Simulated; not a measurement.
# BaCoO3, LDA with spin-orbit coupling: a self-consistent calculation at fixed positions

Program: an electronic-structure code (development build), plane waves with its own PAW datasets. The cell is a known structure type with other elements put in, at an estimated volume. It was generated, and needn't be a real material.

## Input

Lengths are in Å, energies in eV and positions fractional. Keys for the starting density, mixing and convergence are left out.

```yaml
crystal:
  lattice:
    - [3.987464, 0.0, 0.0]
    - [0.0, 3.987464, 0.0]
    - [0.0, 0.0, 4.005608]
  atoms:
    - { symbol: Ba, position: [0.0, 0.0, 0.0] }
    - { symbol: Co, position: [0.5, 0.5, 0.5], spin: 3, spin_axis: [1.0, 0.0, 0.0] }
    - { symbol: O, position: [0.5, 0.5, 0.0] }
    - { symbol: O, position: [0.5, 0.0, 0.5] }
    - { symbol: O, position: [0.0, 0.5, 0.5] }
kpoints:
  mp_grid: { grid: [5, 5, 5], shift: [0.5, 0.5, 0.0] }
magnetization:
  noncollinear: true
  spin_orbit: true
scf:
  occupations: { method: fermi_dirac }
hamiltonian:
  pseudopotentials: { kind: paw_fr }
  xc: lda
basis:
  ecutwfc: 420
```

## Result

- Free energy: -12513.8543 eV per cell, -2502.7709 eV per atom (its zero depends on the PAW datasets)
- Energy extrapolated to zero smearing: -12513.7935 eV per cell
- Valence electrons: 45
- k-points at the start of the run: 27
- Spin: spinor wavefunctions
- Total spin moment of the cell: about (2.8, 0.0, 0.0) μB

Electrons near each atom are the smooth valence density's integral over a sphere (radii in Å: Ba 1.40, Co 1.39, O 0.95). The spheres may overlap, only waves up to 11 Å⁻¹ are summed, and the values aren't ionic charges. The spin moments are the program's own, under a smooth weight round each atom that overlaps its neighbours', so an atom can show some of a neighbour's spin and they needn't add up to the total.

| Atom | Electrons | Spin moment (x, y, z), μB |
|---|---|---|
| Ba 1 | 7.39 | 0.02, 0.00, 0.00 |
| Co 2 | 16.96 | 1.94, 0.00, 0.00 |
| O 3 | 5.55 | 0.33, 0.00, 0.00 |
| O 4 | 5.55 | 0.38, 0.00, 0.00 |
| O 5 | 5.55 | 0.38, 0.00, 0.00 |

Long-wave Fourier components of the smooth valence density, as the integral over the cell of the density times exp(-iG·r), in electrons:

| h k l | d, Å | Re | Im |
|---|---|---|---|
| 0 0 1 | 4.006 | -13.7 | 0.00 |
| 0 1 0 | 3.987 | -13.7 | 0.00 |
| 1 0 0 | 3.987 | -13.7 | 0.00 |
| 0 1 1 | 2.826 | 10.7 | 0.00 |
| 0 1 -1 | 2.826 | 10.7 | 0.00 |
| 1 0 1 | 2.826 | 10.7 | 0.00 |
| 1 0 -1 | 2.826 | 10.7 | 0.00 |
| 1 1 0 | 2.820 | 10.7 | 0.00 |
| 1 -1 0 | 2.820 | 10.7 | 0.00 |
| 1 1 1 | 2.306 | 1.82 | 0.00 |
| 1 1 -1 | 2.306 | 1.82 | 0.00 |
| 1 -1 1 | 2.306 | 1.82 | 0.00 |
| 1 -1 -1 | 2.306 | 1.82 | 0.00 |
| 0 0 2 | 2.003 | 19.3 | 0.00 |

This state isn't known to be the ground state.
